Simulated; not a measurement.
# La2Bi4O8I2, PBE: a self-consistent calculation at fixed positions

Program: an electronic-structure code (development build), plane waves with its own PAW datasets. The cell is a slab in vacuum. It was generated, and needn't be a real material.

## Input

Lengths are in Å, energies in eV and positions fractional. Keys for the starting density, mixing and convergence are left out.

```yaml
crystal:
  lattice:
    - [3.876381, 0.0, 0.0]
    - [-0.038229, -4.096811, 0.0]
    - [0.0, 0.0, 27.995605]
  atoms:
    - { symbol: La, position: [0.924672, 0.93758, 0.267558] }
    - { symbol: La, position: [0.810933, 0.832091, 0.599215] }
    - { symbol: Bi, position: [0.451518, 0.440702, 0.176286] }
    - { symbol: Bi, position: [0.370703, 0.333671, 0.508448] }
    - { symbol: Bi, position: [0.51931, 0.475159, 0.021616] }
    - { symbol: Bi, position: [0.413726, 0.37314, 0.353269] }
    - { symbol: O, position: [0.944474, 0.4372, 0.216617] }
    - { symbol: O, position: [0.850266, 0.341411, 0.544329] }
    - { symbol: O, position: [0.451352, 0.962123, 0.215469] }
    - { symbol: O, position: [0.339016, 0.815379, 0.547802] }
    - { symbol: O, position: [0.936886, 0.412896, 0.315061] }
    - { symbol: O, position: [0.79811, 0.295742, 0.652553] }
    - { symbol: O, position: [0.39876, 0.904981, 0.318306] }
    - { symbol: O, position: [0.345953, 0.781511, 0.64812] }
    - { symbol: I, position: [0.948653, 0.971766, 0.097677] }
    - { symbol: I, position: [0.872253, 0.892266, 0.431739] }
kpoints:
  mp_grid: { grid: [5, 5, 1], shift: [0.0, 0.0, 0.0] }
magnetization:
  spin_polarized: false
scf:
  occupations: { method: fermi_dirac }
  lower_state_search: "off"
hamiltonian:
  pseudopotentials: { kind: paw }
  xc: pbe
basis:
  ecutwfc: 420
```

## Result

- Free energy: -81652.4469 eV per cell, -5103.2779 eV per atom (its zero depends on the PAW datasets)
- Energy extrapolated to zero smearing: -81652.2766 eV per cell
- Valence electrons: 164
- k-points at the start of the run: 13
- Spin: not polarised

Electrons near each atom are the smooth valence density's integral over a sphere (radii in Å: La 1.40, Bi 1.40, O 0.95, I 1.40). The spheres may overlap, only waves up to 11 Å⁻¹ are summed, and the values aren't ionic charges.

| Atom | Electrons |
|---|---|
| La 1 | 8.38 |
| La 2 | 8.33 |
| Bi 3 | 12.69 |
| Bi 4 | 12.75 |
| Bi 5 | 12.58 |
| Bi 6 | 12.76 |
| O 7 | 5.67 |
| O 8 | 5.69 |
| O 9 | 5.67 |
| O 10 | 5.66 |
| O 11 | 5.72 |
| O 12 | 5.27 |
| O 13 | 5.71 |
| O 14 | 5.35 |
| I 15 | 15.07 |
| I 16 | 15.14 |

Long-wave Fourier components of the smooth valence density, as the integral over the cell of the density times exp(-iG·r), in electrons:

| h k l | d, Å | Re | Im |
|---|---|---|---|
| 0 0 1 | 27.996 | -34.8 | -57.0 |
| 0 0 2 | 13.998 | 12.5 | -27.5 |
| 0 0 3 | 9.332 | 3.35 | 7.20 |
| 0 0 4 | 6.999 | -1.98 | -13.8 |
| 0 0 5 | 5.599 | 3.59 | -3.83 |
| 0 0 6 | 4.666 | 14.8 | -9.33 |
| 0 1 0 | 4.097 | -1.64 | -3.37 |
| 0 1 1 | 4.054 | -11.4 | -1.57 |
| 0 1 -1 | 4.054 | 0.11 | -0.29 |
| 0 0 7 | 3.999 | -11.8 | -4.69 |
| 0 1 2 | 3.932 | 1.71 | -0.86 |
| 0 1 -2 | 3.932 | -4.79 | 1.60 |
| 1 0 0 | 3.876 | -7.11 | 6.48 |
| 1 0 1 | 3.840 | -4.16 | 1.13 |

This state isn't known to be the ground state.
